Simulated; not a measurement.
# ScPb, a composed functional: a self-consistent calculation at fixed positions

Program: an electronic-structure code (development build), plane waves with its own PAW datasets. The cell is a known structure type with other elements put in, at an estimated volume, with no exact symmetry. It was generated, and needn't be a real material.

## Input

Lengths are in Å, energies in eV and positions fractional. Keys for the starting density, mixing and convergence are left out.

```yaml
crystal:
  lattice:
    - [3.66221008, -0.00586997, -0.0264748]
    - [-0.00586997, 3.69206434, 0.07448107]
    - [-0.0264748, 0.07448107, 3.62719048]
  atoms:
    - { symbol: Sc, position: [0.505015, 0.507513, 0.538722] }
    - { symbol: Pb, position: [0.003414, 0.03839, 0.952061] }
kpoints:
  mp_grid: { grid: [5, 5, 5], shift: [0.5, 0.0, 0.0] }
magnetization:
  spin_polarized: false
scf:
  occupations: { method: cold, width: 0.0117 }
  lower_state_search: "off"
hamiltonian:
  pseudopotentials: { kind: paw }
  xc: { exchange: r2scan, correlation: pbe }
basis:
  ecutwfc: 500
```

## Result

- Free energy: -14059.9409 eV per cell, -7029.9704 eV per atom (its zero depends on the PAW datasets)
- Energy extrapolated to zero smearing: -14059.9408 eV per cell
- Valence electrons: 25
- k-points at the start of the run: 63
- Spin: not polarised

Electrons near each atom are the smooth valence density's integral over a sphere (radii in Å: Sc 1.40, Pb 1.40). The spheres may overlap, only waves up to 11 Å⁻¹ are summed, and the values aren't ionic charges.

| Atom | Electrons |
|---|---|
| Sc 1 | 9.43 |
| Pb 2 | 12.21 |

Long-wave Fourier components of the smooth valence density, as its integral over the cell times exp(-iG·r), in electrons:

| h k l | d, Å | Re | Im |
|---|---|---|---|
| 0 1 0 | 3.690 | 1.53 | -1.85 |
| 1 0 0 | 3.662 | 1.76 | 0.04 |
| 0 0 1 | 3.625 | 1.56 | 4.45 |
| 0 1 1 | 2.640 | 11.8 | -1.22 |
| 1 -1 0 | 2.603 | 11.7 | 1.47 |
| 1 1 0 | 2.596 | 11.6 | -2.07 |
| 1 0 -1 | 2.595 | 11.4 | -0.84 |
| 1 0 1 | 2.558 | 11.2 | 0.23 |
| 0 1 -1 | 2.535 | 10.5 | -2.09 |
| 1 -1 -1 | 2.154 | 0.44 | -1.54 |
| 1 1 1 | 2.129 | 0.48 | 1.58 |
| 1 1 -1 | 2.092 | -0.50 | -3.13 |
| 1 -1 1 | 2.076 | -0.36 | 3.19 |
| 0 2 0 | 1.845 | 6.86 | -2.03 |

This state isn't known to be the ground state.
